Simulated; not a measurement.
# Te2Hf2Ge2, a composed functional: a self-consistent calculation at fixed positions

Program: an electronic-structure code (development build), plane waves with its own PAW datasets. The cell is a crystal's, with a point defect. It was generated, and needn't be a real material.

## Input

Lengths are in Å, energies in eV and positions fractional. Keys for the starting density, mixing and convergence are left out.

```yaml
crystal:
  lattice:
    - [3.859339, 0.075942, -0.008223]
    - [0.075942, 3.910413, 0.068168]
    - [-0.018061, 0.149722, 8.971169]
  atoms:
    - { symbol: Te, position: [0.052985, 0.533541, 0.252097] }
    - { symbol: Hf, position: [0.570554, 0.044962, 0.783565] }
    - { symbol: Te, position: [0.078043, 0.448809, 0.615148] }
    - { symbol: Hf, position: [0.517129, 0.035612, 0.413529] }
    - { symbol: Ge, position: [0.916083, 0.991757, 0.992851] }
    - { symbol: Ge, position: [0.501507, 0.455741, 0.975896] }
kpoints:
  mp_grid: { grid: [5, 5, 2], shift: [0.5, 0.5, 0.0] }
magnetization:
  spin_polarized: false
scf:
  occupations: { method: methfessel_paxton, width: 0.233 }
  lower_state_search: "off"
hamiltonian:
  pseudopotentials: { kind: paw }
  xc:
    exchange: { pbe: { weight: 1.0, kappa: 0.477, mu: 0.1642 } }
    correlation: { pbe: { weight: 1.0, beta: 0.0874 } }
basis:
  ecutwfc: 420
```

## Result

- Free energy: -53595.5100 eV per cell, -8932.5850 eV per atom (its zero depends on the PAW datasets)
- Energy extrapolated to zero smearing: -53595.5099 eV per cell
- Valence electrons: 112
- k-points at the start of the run: 26
- Spin: not polarised

Electrons near each atom are the smooth valence density's integral over a sphere (radii in Å: Te 1.40, Hf 1.40, Ge 1.40). The spheres may overlap, only waves up to 11 Å⁻¹ are summed, and the values aren't ionic charges.

| Atom | Electrons |
|---|---|
| Te 1 | 14.10 |
| Hf 2 | 24.28 |
| Te 3 | 14.17 |
| Hf 4 | 23.77 |
| Ge 5 | 13.23 |
| Ge 6 | 13.18 |

Long-wave Fourier components of the smooth valence density, as the integral over the cell of the density times exp(-iG·r), in electrons:

| h k l | d, Å | Re | Im |
|---|---|---|---|
| 0 0 1 | 8.967 | -0.81 | 8.96 |
| 0 0 2 | 4.484 | 2.35 | 20.2 |
| 0 1 0 | 3.906 | 17.4 | -13.8 |
| 1 0 0 | 3.857 | -18.8 | 7.31 |
| 0 1 1 | 3.627 | 4.23 | 13.9 |
| 1 0 -1 | 3.550 | 11.5 | 21.4 |
| 0 1 -1 | 3.537 | -11.8 | -8.38 |
| 1 0 1 | 3.537 | -3.39 | -2.95 |
| 0 1 2 | 2.997 | 4.70 | 26.6 |
| 0 0 3 | 2.989 | 14.5 | -8.44 |
| 1 0 -2 | 2.932 | 6.96 | 32.7 |
| 1 0 2 | 2.917 | -11.7 | -29.6 |
| 0 1 -2 | 2.897 | -1.70 | -29.3 |
| 1 1 0 | 2.800 | -27.5 | 30.0 |

This state isn't known to be the ground state.
